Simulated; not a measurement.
# O2Rb2Co2, PBE: a self-consistent calculation at fixed positions

Program: an electronic-structure code (development build), plane waves with its own PAW datasets. The cell is a known structure type with other elements put in, at an estimated volume. It was generated, and needn't be a real material.

## Input

Lengths are in Å, energies in eV and positions fractional. Keys for the starting density, mixing and convergence are left out.

```yaml
crystal:
  lattice:
    - [-4.94516674, 0.0, 0.0]
    - [0.0, 0.0, 5.73565503]
    - [0.0, 4.9772535, 2.86782701]
  atoms:
    - { symbol: O, position: [0.75, 0.1337, 0.7342] }
    - { symbol: O, position: [0.25, 0.8679, 0.2658] }
    - { symbol: Rb, position: [0.75, 0.6725, 0.655] }
    - { symbol: Rb, position: [0.25, 0.3275, 0.345] }
    - { symbol: Co, position: [0.0, 0.0062, 0.0], spin: 3, spin_axis: [1.0, 0.0, 0.0] }
    - { symbol: Co, position: [0.5, 0.0062, 0.0], spin: 3, spin_axis: [-0.5, 0.86602, 0.0] }
kpoints:
  mp_grid: { grid: [4, 4, 4], shift: [0.5, 0.0, 0.0] }
magnetization:
  noncollinear: true
  spin_orbit: false
scf:
  occupations: { method: fermi_dirac }
hamiltonian:
  pseudopotentials: { kind: paw }
  xc: pbe
basis:
  ecutwfc: 420
```

## Result

- Free energy: -17921.9029 eV per cell, -2986.9838 eV per atom (its zero depends on the PAW datasets)
- Energy extrapolated to zero smearing: -17921.8465 eV per cell
- Valence electrons: 64
- k-points at the start of the run: 14
- Spin: spinor wavefunctions
- Total spin moment of the cell: about (1.8, 3.1, 0.0) μB

Electrons near each atom are the smooth valence density's integral over a sphere (radii in Å: O 0.95, Rb 1.40, Co 1.39). The spheres may overlap, only waves up to 11 Å⁻¹ are summed, and the values aren't ionic charges. The spin moments are the program's own, under a smooth weight round each atom that overlaps its neighbours', so an atom can show some of a neighbour's spin and they needn't add up to the total.

| Atom | Electrons | Spin moment (x, y, z), μB |
|---|---|---|
| O 1 | 5.67 | 0.21, 0.37, 0.00 |
| O 2 | 5.67 | 0.21, 0.37, 0.00 |
| Rb 3 | 7.47 | 0.00, -0.01, 0.00 |
| Rb 4 | 7.47 | 0.00, -0.01, 0.00 |
| Co 5 | 17.17 | 0.81, 1.41, 0.00 |
| Co 6 | 17.17 | 0.81, 1.41, 0.00 |

Long-wave Fourier components of the smooth valence density, as its integral over the cell times exp(-iG·r), in electrons:

| h k l | d, Å | Re | Im |
|---|---|---|---|
| 0 0 1 | 4.977 | 21.6 | 0.00 |
| 0 1 0 | 4.970 | 31.4 | -1.22 |
| 0 1 1 | 4.970 | 31.4 | -1.22 |
| 1 0 1 | 3.508 | -17.9 | 0.00 |
| 1 0 -1 | 3.508 | 17.9 | 0.00 |
| 1 1 0 | 3.505 | -1.60 | -0.03 |
| 1 1 1 | 3.505 | 1.60 | 0.03 |
| 1 -1 0 | 3.505 | 1.60 | -0.03 |
| 1 -1 -1 | 3.505 | -1.60 | 0.03 |
| 0 1 2 | 2.872 | 25.3 | -0.92 |
| 0 1 -1 | 2.872 | 25.3 | -0.92 |
| 0 2 1 | 2.868 | 40.7 | -1.98 |
| 0 0 2 | 2.489 | 12.7 | 0.00 |
| 0 2 0 | 2.485 | 17.9 | -1.73 |

This state isn't known to be the ground state.
